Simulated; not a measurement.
# Sn2K6La3NIn, PBE: a self-consistent calculation at fixed positions

Program: an electronic-structure code (development build), plane waves with its own PAW datasets. The cell is a stack of two films. It was generated, and needn't be a real material.

## Input

Lengths are in Å, energies in eV and positions fractional. Keys for the starting density, mixing and convergence are left out.

```yaml
crystal:
  lattice:
    - [5.05623, 0.001173, -0.00039]
    - [-0.001173, -5.054516, 1.6e-05]
    - [-0.001229, -4.9e-05, 15.954266]
  atoms:
    - { symbol: Sn, position: [0.909732, 0.979445, 0.240196] }
    - { symbol: Sn, position: [0.87208, 0.975057, 0.552733] }
    - { symbol: K, position: [0.415715, 0.478947, 0.243048] }
    - { symbol: K, position: [0.372826, 0.503091, 0.555675] }
    - { symbol: K, position: [0.395361, 0.992253, 0.08] }
    - { symbol: K, position: [0.381699, 0.992862, 0.398684] }
    - { symbol: K, position: [0.872687, 0.470377, 0.081337] }
    - { symbol: K, position: [0.884461, 0.480118, 0.396077] }
    - { symbol: La, position: [0.866285, 0.759541, 0.89511] }
    - { symbol: La, position: [0.411811, 0.784225, 0.738254] }
    - { symbol: La, position: [0.389708, 0.266984, 0.890211] }
    - { symbol: "N", position: [0.426935, 0.786278, 0.88851] }
    - { symbol: In, position: [0.899386, 0.232507, 0.737305] }
kpoints:
  mp_grid: { grid: [4, 4, 2], shift: [0.0, 0.0, 0.5] }
magnetization:
  spin_polarized: false
scf:
  occupations: { method: fermi_dirac }
  lower_state_search: "off"
hamiltonian:
  pseudopotentials: { kind: paw }
  xc: pbe
basis:
  ecutwfc: 420
```

## Result

- Free energy: -46007.8805 eV per cell, -3539.0677 eV per atom (its zero depends on the PAW datasets)
- Energy extrapolated to zero smearing: -46007.7120 eV per cell
- Valence electrons: 133
- k-points at the start of the run: 16
- Spin: not polarised

Electrons near each atom are the smooth valence density's integral over a sphere (radii in Å: Sn 1.40, K 1.40, La 1.40, N 1.02, In 1.40). The spheres may overlap, only waves up to 11 Å⁻¹ are summed, and the values aren't ionic charges.

| Atom | Electrons |
|---|---|
| Sn 1 | 12.24 |
| Sn 2 | 12.19 |
| K 3 | 7.89 |
| K 4 | 7.89 |
| K 5 | 7.90 |
| K 6 | 7.90 |
| K 7 | 7.90 |
| K 8 | 7.90 |
| La 9 | 8.40 |
| La 10 | 8.27 |
| La 11 | 8.33 |
| N 12 | 4.85 |
| In 13 | 11.44 |

Long-wave Fourier components of the smooth valence density, as its integral over the cell times exp(-iG·r), in electrons:

| h k l | d, Å | Re | Im |
|---|---|---|---|
| 0 0 1 | 15.954 | -0.17 | 5.63 |
| 0 0 2 | 7.977 | -7.73 | 6.03 |
| 0 0 3 | 5.318 | -12.1 | 6.88 |
| 1 0 0 | 5.056 | 3.71 | 7.77 |
| 0 1 0 | 5.054 | 12.5 | 1.98 |
| 1 0 -1 | 4.820 | -7.47 | 0.37 |
| 1 0 1 | 4.820 | -6.28 | -6.51 |
| 0 1 1 | 4.819 | -3.43 | 1.57 |
| 0 1 -1 | 4.819 | -3.22 | 1.69 |
| 1 0 -2 | 4.271 | -8.75 | 4.47 |
| 1 0 2 | 4.270 | -0.05 | -8.56 |
| 0 1 2 | 4.270 | -6.36 | 2.12 |
| 0 1 -2 | 4.270 | 1.11 | 7.40 |
| 0 0 4 | 3.989 | 3.64 | -5.89 |

This state isn't known to be the ground state.
